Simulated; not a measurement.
# WCu2S3, a composed functional: a self-consistent calculation at fixed positions

Program: an electronic-structure code (development build), plane waves with its own PAW datasets. The cell is a crystal's, with a point defect. It was generated, and needn't be a real material.

## Input

Lengths are in Å, energies in eV and positions fractional. Keys for the starting density, mixing and convergence are left out.

```yaml
crystal:
  lattice:
    - [-0.045702, 5.472673, -0.011774]
    - [5.49489, -0.045702, -0.022108]
    - [2.745037, 2.724373, -5.120841]
  atoms:
    - { symbol: W, position: [0.986309, 0.983968, 0.008792] }
    - { symbol: Cu, position: [0.005867, 0.499364, 0.017775] }
    - { symbol: Cu, position: [0.467699, 0.977714, 0.998981] }
    - { symbol: S, position: [0.362676, 0.358363, 0.77573] }
    - { symbol: S, position: [0.624903, 0.105168, 0.238527] }
    - { symbol: S, position: [0.131034, 0.657738, 0.212068] }
kpoints:
  mp_grid: { grid: [4, 4, 4], shift: [0.0, 0.0, 0.5] }
magnetization:
  spin_polarized: false
scf:
  occupations: { method: gaussian, width: 0.0867 }
  lower_state_search: "off"
hamiltonian:
  pseudopotentials: { kind: paw }
  xc: { exchange: r2scan, correlation: pbe }
total_charge: 1
basis:
  ecutwfc: 500
```

## Result

- Free energy: -26378.5394 eV per cell, -4396.4232 eV per atom (its zero depends on the PAW datasets)
- Energy extrapolated to zero smearing: -26378.5227 eV per cell
- Valence electrons: 69
- k-points at the start of the run: 32
- Spin: not polarised

Electrons near each atom are the smooth valence density's integral over a sphere (radii in Å: W 1.40, Cu 1.40, S 1.32). The spheres may overlap, only waves up to 11 Å⁻¹ are summed, and the values aren't ionic charges.

| Atom | Electrons |
|---|---|
| W 1 | 12.61 |
| Cu 2 | 18.70 |
| Cu 3 | 18.94 |
| S 4 | 5.39 |
| S 5 | 5.38 |
| S 6 | 5.90 |

Long-wave Fourier components of the smooth valence density, as its integral over the cell times exp(-iG·r), in electrons:

| h k l | d, Å | Re | Im |
|---|---|---|---|
| 0 0 1 | 5.104 | 46.9 | -6.86 |
| 0 1 1 | 4.854 | 13.9 | 0.96 |
| 1 0 1 | 4.832 | 13.9 | -9.45 |
| 0 1 0 | 4.822 | 8.56 | 0.98 |
| 1 0 0 | 4.814 | 7.81 | -6.53 |
| 1 -1 0 | 3.910 | -26.2 | -0.81 |
| 1 1 1 | 3.845 | -18.1 | -1.46 |
| 1 -1 -1 | 3.108 | -22.3 | -9.75 |
| 1 -1 1 | 3.100 | -22.2 | 8.48 |
| 1 1 2 | 3.084 | -19.4 | -8.83 |
| 1 1 0 | 3.058 | -21.3 | 4.81 |
| 0 1 2 | 2.903 | 9.41 | 6.37 |
| 1 0 2 | 2.895 | 8.68 | -6.53 |
| 1 0 -1 | 2.884 | 5.32 | 0.11 |

This state isn't known to be the ground state.
